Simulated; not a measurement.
# H2, r2SCAN: a self-consistent calculation at fixed positions

Program: an electronic-structure code (development build), plane waves with its own PAW datasets. The cell is a crystal's, with a point defect. It was generated, and needn't be a real material.

## Input

Lengths are in Å, energies in eV and positions fractional. Keys for the starting density, mixing and convergence are left out.

```yaml
crystal:
  lattice:
    - [0.021986, 2.640118, 2.634337]
    - [2.642172, 0.025351, 2.630972]
    - [2.650283, 2.644864, 0.01724]
  atoms:
    - { symbol: H, position: [0.228617, 0.290197, 0.245099] }
    - { symbol: H, position: [0.75932, 0.759013, 0.719024] }
kpoints:
  mp_grid: { grid: [6, 6, 6], shift: [0.5, 0.5, 0.0] }
magnetization:
  spin_polarized: false
scf:
  occupations: { method: cold, width: 0.0494 }
  lower_state_search: "off"
hamiltonian:
  pseudopotentials: { kind: paw }
  xc: r2scan
basis:
  ecutwfc: 500
```

## Result

- Free energy: -26.5973 eV per cell, -13.2987 eV per atom (its zero depends on the PAW datasets)
- Energy extrapolated to zero smearing: -26.5973 eV per cell
- Valence electrons: 2
- k-points at the start of the run: 108
- Spin: not polarised

Electrons near each atom are the smooth valence density's integral over a sphere (radii in Å: H 0.66). The spheres may overlap, only waves up to 11 Å⁻¹ are summed, and the values aren't ionic charges.

| Atom | Electrons |
|---|---|
| H 1 | 0.37 |
| H 2 | 0.37 |

Long-wave Fourier components of the smooth valence density, as its integral over the cell times exp(-iG·r), in electrons:

| h k l | d, Å | Re | Im |
|---|---|---|---|
| 1 1 1 | 3.061 | 0.12 | 0.00 |
| 0 0 1 | 3.035 | -0.12 | -0.01 |
| 1 0 0 | 3.027 | 0.14 | 0.01 |
| 0 1 0 | 3.022 | -0.14 | 0.02 |
| 0 1 1 | 2.635 | -0.82 | 0.03 |
| 1 0 1 | 2.630 | -0.84 | -0.13 |
| 1 1 0 | 2.624 | -0.84 | 0.10 |
| 1 1 2 | 1.872 | 0.47 | 0.05 |
| 2 1 1 | 1.865 | 0.48 | 0.02 |
| 1 2 1 | 1.864 | 0.46 | -0.07 |
| 1 0 -1 | 1.855 | 0.46 | -0.03 |
| 1 -1 0 | 1.851 | 0.45 | 0.09 |
| 0 1 -1 | 1.850 | 0.45 | -0.12 |
| 1 2 2 | 1.597 | -0.10 | 0.00 |

This state isn't known to be the ground state.
